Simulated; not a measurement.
# Rh4Sr2, PBE: a self-consistent calculation at fixed positions

Program: an electronic-structure code (development build), plane waves with its own PAW datasets. The cell matches entry 1523824 of the Crystallography Open Database, at 0.972 times its volume per atom.

## Input

Lengths are in Å, energies in eV and positions fractional. Keys for the starting density, mixing and convergence are left out.

```yaml
crystal:
  lattice:
    - [0.0, 3.810813, 3.810813]
    - [3.810813, 0.0, 3.810813]
    - [3.810813, 3.810813, 0.0]
  atoms:
    - { symbol: Rh, position: [0.625, 0.625, 0.625] }
    - { symbol: Rh, position: [0.125, 0.625, 0.625] }
    - { symbol: Rh, position: [0.625, 0.625, 0.125] }
    - { symbol: Rh, position: [0.625, 0.125, 0.625] }
    - { symbol: Sr, position: [0.0, 0.0, 0.0] }
    - { symbol: Sr, position: [0.25, 0.25, 0.25] }
kpoints:
  mp_grid: { grid: [4, 4, 4], shift: [0.0, 0.0, 0.0] }
magnetization:
  spin_polarized: false
scf:
  occupations: { method: fermi_dirac }
  lower_state_search: "off"
hamiltonian:
  pseudopotentials: { kind: paw }
  xc: pbe
basis:
  ecutwfc: 420
```

## Result

- Free energy: -32701.2926 eV per cell, -5450.2154 eV per atom (its zero depends on the PAW datasets)
- Energy extrapolated to zero smearing: -32701.1816 eV per cell
- Valence electrons: 88
- k-points at the start of the run: 8
- Spin: not polarised

Electrons near each atom are the smooth valence density's integral over a sphere (radii in Å: Rh 1.40, Sr 1.40). The spheres may overlap, only waves up to 11 Å⁻¹ are summed, and the values aren't ionic charges.

| Atom | Electrons |
|---|---|
| Rh 1 | 16.31 |
| Rh 2 | 16.31 |
| Rh 3 | 16.31 |
| Rh 4 | 16.31 |
| Sr 5 | 8.24 |
| Sr 6 | 8.24 |

Long-wave Fourier components of the smooth valence density, as its integral over the cell times exp(-iG·r), in electrons:

| h k l | d, Å | Re | Im |
|---|---|---|---|
| 0 0 1 | 4.400 | -12.5 | 12.5 |
| 0 1 0 | 4.400 | -12.5 | 12.5 |
| 1 0 0 | 4.400 | -12.5 | 12.5 |
| 1 1 1 | 4.400 | -12.5 | -12.5 |
| 0 1 -1 | 2.695 | 7.88 | 0.00 |
| 1 0 -1 | 2.695 | 7.88 | 0.00 |
| 1 1 2 | 2.695 | 7.88 | 0.00 |
| 1 2 1 | 2.695 | 7.88 | 0.00 |
| 1 -1 0 | 2.695 | 7.88 | 0.00 |
| 2 1 1 | 2.695 | 7.88 | 0.00 |
| 1 2 2 | 2.298 | 14.6 | -14.6 |
| 2 1 2 | 2.298 | 14.6 | -14.6 |
| 0 1 2 | 2.298 | 14.6 | 14.6 |
| 0 2 1 | 2.298 | 14.6 | 14.6 |

This state isn't known to be the ground state.
